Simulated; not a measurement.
# GeBaAg2Se4, r2SCAN: a self-consistent calculation at fixed positions

Program: an electronic-structure code (development build), plane waves with its own PAW datasets. The cell is a slab in vacuum. It was generated, and needn't be a real material.

## Input

Lengths are in Å, energies in eV and positions fractional. Keys for the starting density, mixing and convergence are left out.

```yaml
crystal:
  lattice:
    - [6.51872, 0.0, 0.0]
    - [2.797061, 5.756278, 0.0]
    - [0.0, 0.0, 16.478845]
  atoms:
    - { symbol: Ge, position: [0.725181, 0.737606, 0.182269] }
    - { symbol: Ba, position: [0.982461, 0.060269, 0.018937] }
    - { symbol: Ag, position: [0.381526, 0.337921, 0.132675] }
    - { symbol: Ag, position: [0.090328, 0.123574, 0.260462] }
    - { symbol: Se, position: [0.767724, 0.108302, 0.193268] }
    - { symbol: Se, position: [0.920718, 0.573793, 0.081538] }
    - { symbol: Se, position: [0.346074, 0.753913, 0.189806] }
    - { symbol: Se, position: [0.890034, 0.527851, 0.299279] }
kpoints:
  mp_grid: { grid: [3, 3, 1], shift: [0.5, 0.0, 0.0] }
magnetization:
  spin_polarized: false
scf:
  occupations: { method: gaussian, width: 0.0448 }
hamiltonian:
  pseudopotentials: { kind: paw }
  xc: r2scan
basis:
  ecutwfc: 500
```

## Result

- Free energy: -47389.6857 eV per cell, -5923.7107 eV per atom (its zero depends on the PAW datasets)
- Energy extrapolated to zero smearing: -47389.6857 eV per cell
- Valence electrons: 126
- k-points at the start of the run: 5
- Spin: not polarised

Electrons near each atom are the smooth valence density's integral over a sphere (radii in Å: Ge 1.40, Ba 1.40, Ag 1.40, Se 1.40). The spheres may overlap, only waves up to 11 Å⁻¹ are summed, and the values aren't ionic charges.

| Atom | Electrons |
|---|---|
| Ge 1 | 13.38 |
| Ba 2 | 7.31 |
| Ag 3 | 17.97 |
| Ag 4 | 18.19 |
| Se 5 | 15.16 |
| Se 6 | 15.35 |
| Se 7 | 15.06 |
| Se 8 | 15.11 |

Long-wave Fourier components of the smooth valence density, as its integral over the cell times exp(-iG·r), in electrons:

| h k l | d, Å | Re | Im |
|---|---|---|---|
| 0 0 1 | 16.479 | 46.5 | -98.7 |
| 0 0 2 | 8.239 | -46.9 | -51.9 |
| 1 0 0 | 5.863 | 23.9 | 11.0 |
| 0 1 0 | 5.756 | -7.00 | -2.09 |
| 1 0 1 | 5.524 | 9.90 | -12.0 |
| 1 0 -1 | 5.524 | -6.14 | 17.0 |
| 0 0 3 | 5.493 | -28.5 | 14.1 |
| 1 1 0 | 5.474 | -9.83 | -10.2 |
| 0 1 1 | 5.434 | -4.76 | 4.31 |
| 0 1 -1 | 5.434 | -2.57 | -2.94 |
| 1 1 1 | 5.195 | -13.8 | 18.1 |
| 1 1 -1 | 5.195 | 10.1 | 3.97 |
| 1 0 2 | 4.777 | -2.12 | 10.4 |
| 1 0 -2 | 4.777 | -3.73 | -16.5 |

This state isn't known to be the ground state.
